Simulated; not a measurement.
# Rb3Br6Sc, PBE: a self-consistent calculation at fixed positions

Program: an electronic-structure code (development build), plane waves with its own PAW datasets. The cell is a known structure type with other elements put in, then strained and with its atoms displaced. It was generated, and needn't be a real material.

## Input

Lengths are in Å, energies in eV and positions fractional. Keys for the starting density, mixing and convergence are left out.

```yaml
crystal:
  lattice:
    - [-0.022624, 5.399252, 5.391244]
    - [5.361775, 0.022872, 5.345748]
    - [5.405291, 5.397272, -0.020644]
  atoms:
    - { symbol: Rb, position: [0.260106, 0.241389, 0.250633] }
    - { symbol: Rb, position: [0.756684, 0.756584, 0.751447] }
    - { symbol: Rb, position: [0.495762, 0.506509, 0.499556] }
    - { symbol: Br, position: [0.226286, 0.764823, 0.769668] }
    - { symbol: Br, position: [0.764637, 0.246123, 0.766227] }
    - { symbol: Br, position: [0.772915, 0.230548, 0.238954] }
    - { symbol: Br, position: [0.234423, 0.766266, 0.236502] }
    - { symbol: Br, position: [0.770007, 0.760448, 0.243702] }
    - { symbol: Br, position: [0.231007, 0.222619, 0.771452] }
    - { symbol: Sc, position: [0.997454, 0.993736, 0.998474] }
kpoints:
  mp_grid: { grid: [3, 3, 3], shift: [0.0, 0.0, 0.5] }
magnetization:
  spin_polarized: false
scf:
  occupations: { method: fermi_dirac }
  lower_state_search: "off"
hamiltonian:
  pseudopotentials: { kind: paw }
  xc: pbe
basis:
  ecutwfc: 420
```

## Result

- Free energy: -28652.5058 eV per cell, -2865.2506 eV per atom (its zero depends on the PAW datasets)
- Energy extrapolated to zero smearing: -28652.5058 eV per cell
- Valence electrons: 80
- k-points at the start of the run: 14
- Spin: not polarised

Electrons near each atom are the smooth valence density's integral over a sphere (radii in Å: Rb 1.40, Br 1.40, Sc 1.40). The spheres may overlap, only waves up to 11 Å⁻¹ are summed, and the values aren't ionic charges.

| Atom | Electrons |
|---|---|
| Rb 1 | 7.43 |
| Rb 2 | 7.43 |
| Rb 3 | 7.66 |
| Br 4 | 6.21 |
| Br 5 | 6.19 |
| Br 6 | 6.18 |
| Br 7 | 6.19 |
| Br 8 | 6.21 |
| Br 9 | 6.20 |
| Sc 10 | 9.86 |

Long-wave Fourier components of the smooth valence density, as its integral over the cell times exp(-iG·r), in electrons:

| h k l | d, Å | Re | Im |
|---|---|---|---|
| 1 0 0 | 6.247 | 6.09 | -0.03 |
| 0 0 1 | 6.244 | 5.27 | -0.05 |
| 1 1 1 | 6.212 | 5.33 | 0.59 |
| 0 1 0 | 6.177 | 6.04 | 0.70 |
| 0 1 1 | 5.394 | 13.3 | -0.14 |
| 1 0 1 | 5.387 | 13.2 | 0.47 |
| 1 1 0 | 5.378 | 13.4 | 0.29 |
| 1 0 -1 | 3.832 | 15.7 | -0.83 |
| 1 1 2 | 3.819 | 15.5 | 0.24 |
| 2 1 1 | 3.815 | 15.7 | -0.16 |
| 1 -1 0 | 3.804 | 15.5 | -1.15 |
| 0 1 -1 | 3.797 | 15.5 | -0.10 |
| 1 2 1 | 3.786 | 15.5 | -1.15 |
| 0 1 2 | 3.265 | 0.78 | 0.59 |

This state isn't known to be the ground state.
